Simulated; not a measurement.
# ZnCa2Ir2, r2SCAN: a self-consistent calculation at fixed positions

Program: an electronic-structure code (development build), plane waves with its own PAW datasets. The cell is disordered. It was generated, and needn't be a real material.

## Input

Lengths are in Å, energies in eV and positions fractional. Keys for the starting density, mixing and convergence are left out.

```yaml
crystal:
  lattice:
    - [4.706034, -0.533284, 0.07339]
    - [0.020797, 4.831858, 0.074409]
    - [0.685741, -1.125397, 4.175771]
  atoms:
    - { symbol: Zn, position: [0.060921, 0.77299, 0.269131] }
    - { symbol: Ca, position: [0.365499, 0.011836, 0.807671] }
    - { symbol: Ca, position: [0.737515, 0.551702, 0.824948] }
    - { symbol: Ir, position: [0.287502, 0.433922, 0.483166] }
    - { symbol: Ir, position: [0.723916, 0.124863, 0.261629] }
kpoints:
  mp_grid: { grid: [4, 4, 4], shift: [0.0, 0.5, 0.0] }
magnetization:
  spin_polarized: false
scf:
  occupations: { method: gaussian, width: 0.0659 }
  lower_state_search: "off"
hamiltonian:
  pseudopotentials: { kind: paw }
  xc: r2scan
basis:
  ecutwfc: 500
```

## Result

- Free energy: -30865.7212 eV per cell, -6173.1442 eV per atom (its zero depends on the PAW datasets)
- Energy extrapolated to zero smearing: -30865.7170 eV per cell
- Valence electrons: 66
- k-points at the start of the run: 32
- Spin: not polarised

Electrons near each atom are the smooth valence density's integral over a sphere (radii in Å: Zn 1.40, Ca 1.40, Ir 1.40). The spheres may overlap, only waves up to 11 Å⁻¹ are summed, and the values aren't ionic charges.

| Atom | Electrons |
|---|---|
| Zn 1 | 11.48 |
| Ca 2 | 8.78 |
| Ca 3 | 8.74 |
| Ir 4 | 16.07 |
| Ir 5 | 16.05 |

Long-wave Fourier components of the smooth valence density, as its integral over the cell times exp(-iG·r), in electrons:

| h k l | d, Å | Re | Im |
|---|---|---|---|
| 0 1 0 | 4.680 | -0.97 | -3.12 |
| 1 0 0 | 4.633 | -1.55 | -1.74 |
| 0 0 1 | 4.180 | -9.16 | -10.9 |
| 0 1 -1 | 3.540 | 10.2 | 12.7 |
| 1 0 1 | 3.424 | 5.59 | 1.17 |
| 1 -1 0 | 3.401 | -5.81 | -3.82 |
| 1 1 0 | 3.193 | 3.00 | 16.8 |
| 1 -1 1 | 3.131 | 2.12 | -3.27 |
| 1 0 -1 | 2.859 | -4.42 | 19.4 |
| 0 1 1 | 2.817 | 7.46 | -2.59 |
| 1 1 -1 | 2.576 | -22.9 | -0.03 |
| 1 1 1 | 2.501 | 19.9 | -24.8 |
| 0 2 0 | 2.340 | 6.01 | -3.26 |
| 1 -1 -1 | 2.323 | -8.65 | -14.5 |

This state isn't known to be the ground state.
